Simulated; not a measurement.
# Cu2O2, PBE +U: a self-consistent calculation at fixed positions

Program: an electronic-structure code (development build), plane waves with its own PAW datasets. The cell is a known structure type with other elements put in, at an estimated volume. It was generated, and needn't be a real material.

## Input

Lengths are in Å, energies in eV and positions fractional. Keys for the starting density, mixing and convergence are left out.

```yaml
crystal:
  lattice:
    - [2.13581949, 2.13581949, 0.0]
    - [-2.13581949, 2.13581949, 0.0]
    - [0.0, 0.0, 4.27163898]
  atoms:
    - { symbol: Cu, position: [0.0, 0.0, 0.0], spin: 1.0 }
    - { symbol: Cu, position: [0.5, 0.5, 0.5], spin: 1.0 }
    - { symbol: O, position: [0.0, 0.0, 0.5] }
    - { symbol: O, position: [0.5, 0.5, 0.0] }
kpoints:
  mp_grid: { grid: [6, 6, 4], shift: [0.5, 0.5, 0.0] }
magnetization:
  spin_polarized: true
scf:
  occupations: { method: fermi_dirac }
hamiltonian:
  pseudopotentials: { kind: paw }
  xc: pbe
  hubbard:
    projectors: all-electron-ortho-atomic
    sites: [{ species: Cu, l: d, u_eff: 2.73 }]
basis:
  ecutwfc: 420
```

## Result

- Free energy: -14380.6331 eV per cell, -3595.1583 eV per atom (its zero depends on the PAW datasets)
- Energy extrapolated to zero smearing: -14380.5909 eV per cell
- Valence electrons: 50
- k-points at the start of the run: 18
- Spin: collinear, with every site's spin moment under 0.01 μB

Electrons near each atom are the smooth valence density's integral over a sphere (radii in Å: Cu 1.40, O 0.95). The spheres may overlap, only waves up to 11 Å⁻¹ are summed, and the values aren't ionic charges.

| Atom | Electrons |
|---|---|
| Cu 1 | 18.51 |
| Cu 2 | 18.51 |
| O 3 | 5.56 |
| O 4 | 5.56 |

Long-wave Fourier components of the smooth valence density, as its integral over the cell times exp(-iG·r), in electrons:

| h k l | d, Å | Re | Im |
|---|---|---|---|
| 0 1 1 | 2.466 | 18.7 | 0.00 |
| 0 1 -1 | 2.466 | 18.7 | 0.00 |
| 1 0 1 | 2.466 | 18.7 | 0.00 |
| 1 0 -1 | 2.466 | 18.7 | 0.00 |
| 0 0 2 | 2.136 | 30.4 | 0.00 |
| 1 1 0 | 2.136 | 30.4 | 0.00 |
| 1 -1 0 | 2.136 | 30.4 | 0.00 |
| 0 2 0 | 1.510 | 21.0 | 0.00 |
| 1 1 2 | 1.510 | 21.0 | 0.00 |
| 1 1 -2 | 1.510 | 21.0 | 0.00 |
| 1 -1 2 | 1.510 | 21.0 | 0.00 |
| 1 -1 -2 | 1.510 | 21.0 | 0.00 |
| 2 0 0 | 1.510 | 21.0 | 0.00 |
| 0 1 3 | 1.288 | 11.7 | 0.00 |

This state isn't known to be the ground state.
